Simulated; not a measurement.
# Tm2Sb2, PBE +U: a self-consistent calculation at fixed positions

Program: an electronic-structure code (development build), plane waves with its own PAW datasets. The cell is a known structure type with other elements put in, at an estimated volume. It was generated, and needn't be a real material.

## Input

Lengths are in Å, energies in eV and positions fractional. Keys for the starting density, mixing and convergence are left out.

```yaml
crystal:
  lattice:
    - [6.05924838, 3.02962419, 3.02962419]
    - [3.02962419, 6.05924838, 3.02962419]
    - [3.02962419, 3.02962419, 6.05924838]
  atoms:
    - { symbol: Tm, position: [0.0, 0.0, 0.0], spin: 2.0 }
    - { symbol: Tm, position: [0.5, 0.5, 0.5], spin: -2.0 }
    - { symbol: Sb, position: [0.25, 0.25, 0.25] }
    - { symbol: Sb, position: [0.75, 0.75, 0.75] }
kpoints:
  mp_grid: { grid: [5, 5, 5], shift: [0.0, 0.0, 0.0] }
magnetization:
  spin_polarized: true
scf:
  occupations: { method: fermi_dirac, width: 0.0457 }
hamiltonian:
  pseudopotentials: { kind: paw }
  xc: pbe
  hubbard:
    projectors: all-electron-ortho-atomic
    sites: [{ species: Tm, l: f, u_eff: 3.37 }]
basis:
  ecutwfc: 420
```

## Result

- Free energy: -38794.5759 eV per cell, -9698.6440 eV per atom (its zero depends on the PAW datasets)
- Energy extrapolated to zero smearing: -38794.5516 eV per cell
- Valence electrons: 76
- k-points at the start of the run: 63 (the crystal's symmetry wasn't imposed)
- Spin: collinear
- Total spin moment of the cell: about 0.0 μB

Electrons near each atom are the smooth valence density's integral over a sphere (radii in Å: Tm 1.40, Sb 1.40). The spheres may overlap, only waves up to 11 Å⁻¹ are summed, and the values aren't ionic charges. The spin moments are the program's own, from other spheres that don't overlap.

| Atom | Electrons | Spin moment, μB |
|---|---|---|
| Tm 1 | 20.83 | 1.54 |
| Tm 2 | 20.83 | -1.54 |
| Sb 3 | 13.32 | 0.00 |
| Sb 4 | 13.32 | 0.00 |

Long-wave Fourier components of the smooth valence density, as its integral over the cell times exp(-iG·r), in electrons:

| h k l | d, Å | Re | Im |
|---|---|---|---|
| 0 1 1 | 3.498 | 13.9 | 0.00 |
| 1 0 1 | 3.498 | 13.9 | 0.00 |
| 1 1 0 | 3.498 | 13.9 | 0.00 |
| 2 2 2 | 3.498 | 13.9 | 0.00 |
| 1 2 1 | 3.030 | 49.5 | 0.00 |
| 2 1 1 | 3.030 | 49.5 | 0.00 |
| 1 1 2 | 3.030 | 49.5 | 0.00 |
| 0 1 -1 | 2.142 | 37.3 | 0.00 |
| 1 0 -1 | 2.142 | 37.3 | 0.00 |
| 1 -1 0 | 2.142 | 37.3 | 0.00 |
| 2 3 3 | 2.142 | 37.3 | 0.00 |
| 3 2 3 | 2.142 | 37.3 | 0.00 |
| 3 3 2 | 2.142 | 37.3 | 0.00 |
| 1 3 2 | 1.827 | 10.8 | 0.00 |

This state isn't known to be the ground state. An open f shell has many self-consistent states, and a run often ends in a higher one.
